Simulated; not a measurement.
# CaSb, HSE06 with spin-orbit coupling: a self-consistent calculation at fixed positions

Program: an electronic-structure code (development build), plane waves with its own PAW datasets. The cell is a known structure type with other elements put in, then strained and with its atoms displaced. It was generated, and needn't be a real material.

## Input

Lengths are in Å, energies in eV and positions fractional. Keys for the starting density, mixing and convergence are left out.

```yaml
crystal:
  lattice:
    - [0.081758, 3.206665, 3.375001]
    - [3.203967, 0.126773, 3.329986]
    - [3.334171, 3.291854, -0.003431]
  atoms:
    - { symbol: Ca, position: [0.007563, 0.99022, 0.009667] }
    - { symbol: Sb, position: [0.250377, 0.250455, 0.257883] }
kpoints:
  mp_grid: { grid: [3, 3, 3], shift: [0, 0, 0] }
magnetization:
  noncollinear: true
  spin_orbit: true
scf:
  occupations: { method: gaussian, width: 0.0666 }
hamiltonian:
  pseudopotentials: { kind: paw_fr }
  xc: hse06
basis:
  ecutwfc: 420
```

## Result

The hybrid ran on the mesh above. Its free energy and density were then corrected to a 5×5×5 mesh, by adding the change that a PBE run showed between the two meshes.

- Free energy: -8303.8925 eV per cell, -4151.9463 eV per atom (its zero depends on the PAW datasets)
- Valence electrons: 25
- k-points at the start of the run: 14
- Spin: spinor wavefunctions, with every site's spin moment under 0.01 μB

Electrons near each atom are the smooth valence density's integral over a sphere (radii in Å: Ca 1.40, Sb 1.40). The spheres may overlap, only waves up to 11 Å⁻¹ are summed, and the values aren't ionic charges.

| Atom | Electrons |
|---|---|
| Ca 1 | 8.59 |
| Sb 2 | 13.31 |

Long-wave Fourier components of the smooth valence density, as its integral over the cell times exp(-iG·r), in electrons:

| h k l | d, Å | Re | Im |
|---|---|---|---|
| 0 0 1 | 3.843 | 6.09 | -11.1 |
| 1 1 1 | 3.839 | 7.20 | 10.4 |
| 1 0 0 | 3.704 | 6.43 | -10.8 |
| 0 1 0 | 3.637 | 6.33 | -9.98 |
| 1 1 0 | 3.354 | -3.57 | 0.14 |
| 0 1 1 | 3.223 | -3.48 | 0.50 |
| 1 0 1 | 3.180 | -3.50 | -0.15 |
| 1 1 2 | 2.342 | 11.3 | -1.20 |
| 1 0 -1 | 2.342 | 11.4 | 0.37 |
| 2 1 1 | 2.323 | 11.3 | -0.82 |
| 1 2 1 | 2.306 | 11.2 | -0.35 |
| 0 1 -1 | 2.292 | 11.1 | 0.82 |
| 1 -1 0 | 2.192 | 10.7 | -0.43 |
| 1 1 -1 | 2.019 | 3.90 | -5.51 |

A later search on this cell and these settings reached a state 46 meV per atom lower, so the state above isn't the ground state.
